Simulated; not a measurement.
# Pd2FeC6N6, r2SCAN: a self-consistent calculation at fixed positions

Program: an electronic-structure code (development build), plane waves with its own PAW datasets. The cell is a known structure type with other elements put in, at an estimated volume. It was generated, and needn't be a real material.

## Input

Lengths are in Å, energies in eV and positions fractional. Keys for the starting density, mixing and convergence are left out.

```yaml
crystal:
  lattice:
    - [0.0, 5.120928, 5.120928]
    - [5.120928, 0.0, 5.120928]
    - [5.120928, 5.120928, 0.0]
  atoms:
    - { symbol: Pd, position: [0.5, 0.5, 0.5] }
    - { symbol: Pd, position: [0.25, 0.25, 0.25] }
    - { symbol: Fe, position: [0.0, 0.0, 0.0] }
    - { symbol: C, position: [0.81, 0.19, 0.19] }
    - { symbol: C, position: [0.81, 0.19, 0.81] }
    - { symbol: C, position: [0.19, 0.81, 0.81] }
    - { symbol: C, position: [0.19, 0.81, 0.19] }
    - { symbol: C, position: [0.81, 0.81, 0.19] }
    - { symbol: C, position: [0.19, 0.19, 0.81] }
    - { symbol: "N", position: [0.69, 0.31, 0.31] }
    - { symbol: "N", position: [0.69, 0.31, 0.69] }
    - { symbol: "N", position: [0.31, 0.69, 0.69] }
    - { symbol: "N", position: [0.31, 0.69, 0.31] }
    - { symbol: "N", position: [0.69, 0.69, 0.31] }
    - { symbol: "N", position: [0.31, 0.31, 0.69] }
kpoints:
  mp_grid: { grid: [3, 3, 3], shift: [0.0, 0.0, 0.0] }
magnetization:
  spin_polarized: false
scf:
  occupations: { method: fermi_dirac }
  lower_state_search: "off"
hamiltonian:
  pseudopotentials: { kind: paw }
  xc: r2scan
basis:
  ecutwfc: 500
```

## Result

- Free energy: -22264.5105 eV per cell, -1484.3007 eV per atom (its zero depends on the PAW datasets)
- Energy extrapolated to zero smearing: -22264.3901 eV per cell
- Valence electrons: 106
- k-points at the start of the run: 4
- Spin: not polarised

Electrons near each atom are the smooth valence density's integral over a sphere (radii in Å: Pd 1.40, Fe 1.40, C 1.06, N 1.02). The spheres may overlap, only waves up to 11 Å⁻¹ are summed, and the values aren't ionic charges.

| Atom | Electrons |
|---|---|
| Pd 1 | 18.27 |
| Pd 2 | 16.86 |
| Fe 3 | 17.05 |
| C 4 | 4.32 |
| C 5 | 4.32 |
| C 6 | 4.32 |
| C 7 | 4.32 |
| C 8 | 4.32 |
| C 9 | 4.32 |
| N 10 | 5.28 |
| N 11 | 5.28 |
| N 12 | 5.28 |
| N 13 | 5.28 |
| N 14 | 5.28 |
| N 15 | 5.28 |

Long-wave Fourier components of the smooth valence density, as its integral over the cell times exp(-iG·r), in electrons:

| h k l | d, Å | Re | Im |
|---|---|---|---|
| 0 0 1 | 5.913 | -3.57 | -15.9 |
| 0 1 0 | 5.913 | -3.57 | -15.9 |
| 1 0 0 | 5.913 | -3.57 | -15.9 |
| 1 1 1 | 5.913 | -3.57 | 15.9 |
| 0 1 1 | 5.121 | 33.0 | 0.00 |
| 1 0 1 | 5.121 | 33.0 | 0.00 |
| 1 1 0 | 5.121 | 33.0 | 0.00 |
| 0 1 -1 | 3.621 | 32.8 | 0.00 |
| 1 0 -1 | 3.621 | 32.8 | 0.00 |
| 1 1 2 | 3.621 | 32.8 | 0.00 |
| 1 2 1 | 3.621 | 32.8 | 0.00 |
| 1 -1 0 | 3.621 | 32.8 | 0.00 |
| 2 1 1 | 3.621 | 32.8 | 0.00 |
| 0 1 2 | 3.088 | 0.51 | 12.0 |

This state isn't known to be the ground state.
